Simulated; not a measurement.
# AuKSn, r2SCAN: a self-consistent calculation at fixed positions

Program: an electronic-structure code (development build), plane waves with its own PAW datasets. The cell is a known structure type with other elements put in, then strained and with its atoms displaced. It was generated, and needn't be a real material.

## Input

Lengths are in Å, energies in eV and positions fractional. Keys for the starting density, mixing and convergence are left out.

```yaml
crystal:
  lattice:
    - [-0.036538, 3.473163, 3.448297]
    - [3.464885, -0.050722, 3.462481]
    - [3.572768, 3.595229, -0.158604]
  atoms:
    - { symbol: Au, position: [0.230648, 0.251684, 0.328397] }
    - { symbol: K, position: [0.497507, 0.505494, 0.501869] }
    - { symbol: Sn, position: [0.038522, 0.040294, 0.971249] }
kpoints:
  mp_grid: { grid: [5, 5, 4], shift: [0.0, 0.0, 0.0] }
magnetization:
  spin_polarized: false
scf:
  occupations: { method: fermi_dirac, width: 0.0762 }
  lower_state_search: "off"
hamiltonian:
  pseudopotentials: { kind: paw }
  xc: r2scan
basis:
  ecutwfc: 500
```

## Result

- Free energy: -20744.3812 eV per cell, -6914.7937 eV per atom (its zero depends on the PAW datasets)
- Energy extrapolated to zero smearing: -20744.3650 eV per cell
- Valence electrons: 42
- k-points at the start of the run: 51
- Spin: not polarised

Electrons near each atom are the smooth valence density's integral over a sphere (radii in Å: Au 1.40, K 1.40, Sn 1.40). The spheres may overlap, only waves up to 11 Å⁻¹ are summed, and the values aren't ionic charges.

| Atom | Electrons |
|---|---|
| Au 1 | 17.85 |
| K 2 | 7.97 |
| Sn 3 | 12.11 |

Long-wave Fourier components of the smooth valence density, as its integral over the cell times exp(-iG·r), in electrons:

| h k l | d, Å | Re | Im |
|---|---|---|---|
| 0 0 1 | 4.241 | -3.35 | -11.1 |
| 0 1 0 | 4.073 | 3.32 | -16.8 |
| 1 0 0 | 4.052 | 5.25 | -16.9 |
| 1 1 1 | 3.996 | 8.63 | 10.4 |
| 1 0 1 | 3.556 | 2.52 | 4.31 |
| 0 1 1 | 3.534 | 3.24 | 5.49 |
| 1 1 0 | 3.529 | 0.57 | -5.96 |
| 0 1 -1 | 2.567 | 19.5 | 1.65 |
| 1 0 -1 | 2.549 | 18.7 | 3.03 |
| 1 1 2 | 2.530 | 17.3 | -8.68 |
| 1 -1 0 | 2.484 | 20.5 | 1.55 |
| 1 2 1 | 2.449 | 18.4 | -7.48 |
| 2 1 1 | 2.447 | 18.9 | -6.03 |
| 1 0 2 | 2.190 | 8.54 | 5.97 |

This state isn't known to be the ground state.
